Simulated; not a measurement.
# I2TiIn, r2SCAN: a self-consistent calculation at fixed positions

Program: an electronic-structure code (development build), plane waves with its own PAW datasets. The cell is a known structure type with other elements put in, then strained and with its atoms displaced. It was generated, and needn't be a real material.

## Input

Lengths are in Å, energies in eV and positions fractional. Keys for the starting density, mixing and convergence are left out.

```yaml
crystal:
  lattice:
    - [0.03162, 3.914334, 3.890684]
    - [3.833512, 0.016113, 3.906191]
    - [3.818998, 3.915327, 0.030627]
  atoms:
    - { symbol: I, position: [0.23527, 0.282261, 0.199864] }
    - { symbol: I, position: [0.731289, 0.739549, 0.724333] }
    - { symbol: Ti, position: [0.5231, 0.445428, 0.498939] }
    - { symbol: In, position: [0.023599, 0.013617, 0.96] }
kpoints:
  mp_grid: { grid: [4, 4, 4], shift: [0.0, 0.0, 0.5] }
magnetization:
  spin_polarized: false
scf:
  occupations: { method: fermi_dirac, width: 0.0219 }
  lower_state_search: "off"
hamiltonian:
  pseudopotentials: { kind: paw }
  xc: r2scan
basis:
  ecutwfc: 500
```

## Result

- Free energy: -23171.4489 eV per cell, -5792.8622 eV per atom (its zero depends on the PAW datasets)
- Energy extrapolated to zero smearing: -23171.4432 eV per cell
- Valence electrons: 59
- k-points at the start of the run: 32
- Spin: not polarised

Electrons near each atom are the smooth valence density's integral over a sphere (radii in Å: I 1.40, Ti 1.40, In 1.40). The spheres may overlap, only waves up to 11 Å⁻¹ are summed, and the values aren't ionic charges.

| Atom | Electrons |
|---|---|
| I 1 | 15.10 |
| I 2 | 15.10 |
| Ti 3 | 10.41 |
| In 4 | 11.35 |

Long-wave Fourier components of the smooth valence density, as its integral over the cell times exp(-iG·r), in electrons:

| h k l | d, Å | Re | Im |
|---|---|---|---|
| 1 1 1 | 4.495 | 2.62 | -1.19 |
| 0 1 0 | 4.470 | -2.32 | -3.76 |
| 0 0 1 | 4.447 | 2.31 | 2.89 |
| 1 0 0 | 4.445 | 0.33 | -0.12 |
| 1 0 1 | 3.907 | -5.36 | -8.51 |
| 1 1 0 | 3.883 | -6.84 | -1.26 |
| 0 1 1 | 3.810 | -6.87 | 0.35 |
| 2 1 1 | 2.759 | 31.0 | 6.41 |
| 0 1 -1 | 2.749 | 30.3 | -5.52 |
| 1 2 1 | 2.736 | 30.5 | 6.81 |
| 1 1 2 | 2.734 | 29.4 | 12.3 |
| 1 -1 0 | 2.722 | 30.9 | -0.44 |
| 1 0 -1 | 2.703 | 31.0 | -6.07 |
| 2 1 2 | 2.357 | -0.07 | 0.30 |

This state isn't known to be the ground state.
